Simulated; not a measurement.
# V2Ni4, r2SCAN: a self-consistent calculation at fixed positions

Program: an electronic-structure code (development build), plane waves with its own PAW datasets. The cell is a known structure type with other elements put in, at an estimated volume. It was generated, and needn't be a real material.

## Input

Lengths are in Å, energies in eV and positions fractional. Keys for the starting density, mixing and convergence are left out.

```yaml
crystal:
  lattice:
    - [0.0, 3.191277, 3.191277]
    - [3.191277, 0.0, 3.191277]
    - [3.191277, 3.191277, 0.0]
  atoms:
    - { symbol: V, position: [0.0, 0.0, 0.0] }
    - { symbol: V, position: [0.25, 0.25, 0.25] }
    - { symbol: Ni, position: [0.625, 0.625, 0.625] }
    - { symbol: Ni, position: [0.125, 0.625, 0.625] }
    - { symbol: Ni, position: [0.625, 0.625, 0.125] }
    - { symbol: Ni, position: [0.625, 0.125, 0.625] }
kpoints:
  mp_grid: { grid: [5, 5, 5], shift: [0.0, 0.0, 0.0] }
magnetization:
  spin_polarized: false
scf:
  occupations: { method: fermi_dirac, width: 0.0794 }
  lower_state_search: "off"
hamiltonian:
  pseudopotentials: { kind: paw }
  xc: r2scan
basis:
  ecutwfc: 500
```

## Result

- Free energy: -29215.3557 eV per cell, -4869.2259 eV per atom (its zero depends on the PAW datasets)
- Energy extrapolated to zero smearing: -29215.2510 eV per cell
- Valence electrons: 98
- k-points at the start of the run: 10
- Spin: not polarised

Electrons near each atom are the smooth valence density's integral over a sphere (radii in Å: V 1.40, Ni 1.38). The spheres may overlap, only waves up to 11 Å⁻¹ are summed, and the values aren't ionic charges.

| Atom | Electrons |
|---|---|
| V 1 | 12.42 |
| V 2 | 12.42 |
| Ni 3 | 18.48 |
| Ni 4 | 18.48 |
| Ni 5 | 18.48 |
| Ni 6 | 18.48 |

Long-wave Fourier components of the smooth valence density, as the integral over the cell of the density times exp(-iG·r), in electrons:

| h k l | d, Å | Re | Im |
|---|---|---|---|
| 0 0 1 | 3.685 | -11.5 | 11.5 |
| 0 1 0 | 3.685 | -11.5 | 11.5 |
| 1 0 0 | 3.685 | -11.5 | 11.5 |
| 1 1 1 | 3.685 | -11.5 | -11.5 |
| 0 1 -1 | 2.257 | 12.8 | 0.00 |
| 1 0 -1 | 2.257 | 12.8 | 0.00 |
| 1 1 2 | 2.257 | 12.8 | 0.00 |
| 1 2 1 | 2.257 | 12.8 | 0.00 |
| 1 -1 0 | 2.257 | 12.8 | 0.00 |
| 2 1 1 | 2.257 | 12.8 | 0.00 |
| 0 1 2 | 1.924 | 19.6 | 19.6 |
| 0 2 1 | 1.924 | 19.6 | 19.6 |
| 1 0 2 | 1.924 | 19.6 | 19.6 |
| 1 2 2 | 1.924 | 19.6 | -19.6 |

This state isn't known to be the ground state. Spin polarisation was switched off, and a magnetic state may lie much lower.
